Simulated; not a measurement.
# Bi8Zn8, RPBE: a self-consistent calculation at fixed positions

Program: an electronic-structure code (development build), plane waves with its own PAW datasets. The cell is a slab in vacuum. It was generated, and needn't be a real material.

## Input

Lengths are in Å, energies in eV and positions fractional. Keys for the starting density, mixing and convergence are left out.

```yaml
crystal:
  lattice:
    - [4.39349, 0.0, 0.0]
    - [0.024337, 7.426486, 0.0]
    - [0.0, 0.0, 30.27949117]
  atoms:
    - { symbol: Bi, position: [0.534708, 0.380131, 0.28071806] }
    - { symbol: Bi, position: [0.920651, 0.4159, 0.41916199] }
    - { symbol: Bi, position: [0.395624, 0.445602, 0.54292574] }
    - { symbol: Bi, position: [0.741441, 0.455013, 0.66756983] }
    - { symbol: Bi, position: [0.937746, 0.896639, 0.31600996] }
    - { symbol: Bi, position: [0.367549, 0.932674, 0.45864002] }
    - { symbol: Bi, position: [0.792769, 0.962289, 0.5880218] }
    - { symbol: Bi, position: [0.328564, 0.000739, 0.71514792] }
    - { symbol: Zn, position: [0.446594, 0.014109, 0.2825578] }
    - { symbol: Zn, position: [0.937263, 0.025681, 0.41753425] }
    - { symbol: Zn, position: [0.353039, 0.096352, 0.53651899] }
    - { symbol: Zn, position: [0.79353, 0.110183, 0.66227519] }
    - { symbol: Zn, position: [0.033602, 0.484157, 0.32097672] }
    - { symbol: Zn, position: [0.416835, 0.555422, 0.44904607] }
    - { symbol: Zn, position: [0.822674, 0.623111, 0.58237592] }
    - { symbol: Zn, position: [0.276095, 0.610333, 0.71928194] }
kpoints:
  mp_grid: { grid: [4, 3, 1], shift: [0.0, 0.0, 0.0] }
magnetization:
  spin_polarized: false
scf:
  occupations: { method: gaussian, width: 0.0822 }
  lower_state_search: "off"
hamiltonian:
  pseudopotentials: { kind: paw }
  xc: rpbe
efield:
  axis: 3
  dipole_correction: true
basis:
  ecutwfc: 420
```

## Result

- Free energy: -125885.8443 eV per cell, -7867.8653 eV per atom (its zero depends on the PAW datasets)
- Energy extrapolated to zero smearing: -125885.8201 eV per cell
- Valence electrons: 216
- k-points at the start of the run: 7
- Spin: not polarised

Electrons near each atom are the smooth valence density's integral over a sphere (radii in Å: Bi 1.40, Zn 1.40). The spheres may overlap, only waves up to 11 Å⁻¹ are summed, and the values aren't ionic charges.

| Atom | Electrons |
|---|---|
| Bi 1 | 12.89 |
| Bi 2 | 12.90 |
| Bi 3 | 12.87 |
| Bi 4 | 12.85 |
| Bi 5 | 12.90 |
| Bi 6 | 12.98 |
| Bi 7 | 12.97 |
| Bi 8 | 12.76 |
| Zn 9 | 11.22 |
| Zn 10 | 11.23 |
| Zn 11 | 11.24 |
| Zn 12 | 11.34 |
| Zn 13 | 11.12 |
| Zn 14 | 11.25 |
| Zn 15 | 11.24 |
| Zn 16 | 10.91 |

Long-wave Fourier components of the smooth valence density, as its integral over the cell times exp(-iG·r), in electrons:

| h k l | d, Å | Re | Im |
|---|---|---|---|
| 0 0 1 | 30.279 | -134 | -1.67 |
| 0 0 2 | 15.140 | -6.99 | -2.64 |
| 0 0 3 | 10.093 | 44.3 | 6.41 |
| 0 0 4 | 7.570 | 15.5 | -0.07 |
| 0 1 0 | 7.426 | 4.26 | -6.03 |
| 0 1 1 | 7.213 | -7.11 | 4.65 |
| 0 1 -1 | 7.213 | 4.05 | 1.23 |
| 0 1 2 | 6.668 | -3.39 | 0.31 |
| 0 1 -2 | 6.668 | -0.49 | 4.28 |
| 0 0 5 | 6.056 | -39.5 | -12.2 |
| 0 1 3 | 5.982 | 7.16 | -1.73 |
| 0 1 -3 | 5.982 | -6.96 | -5.12 |
| 0 1 4 | 5.301 | 6.85 | -0.98 |
| 0 1 -4 | 5.301 | 0.64 | 0.52 |

This state isn't known to be the ground state.
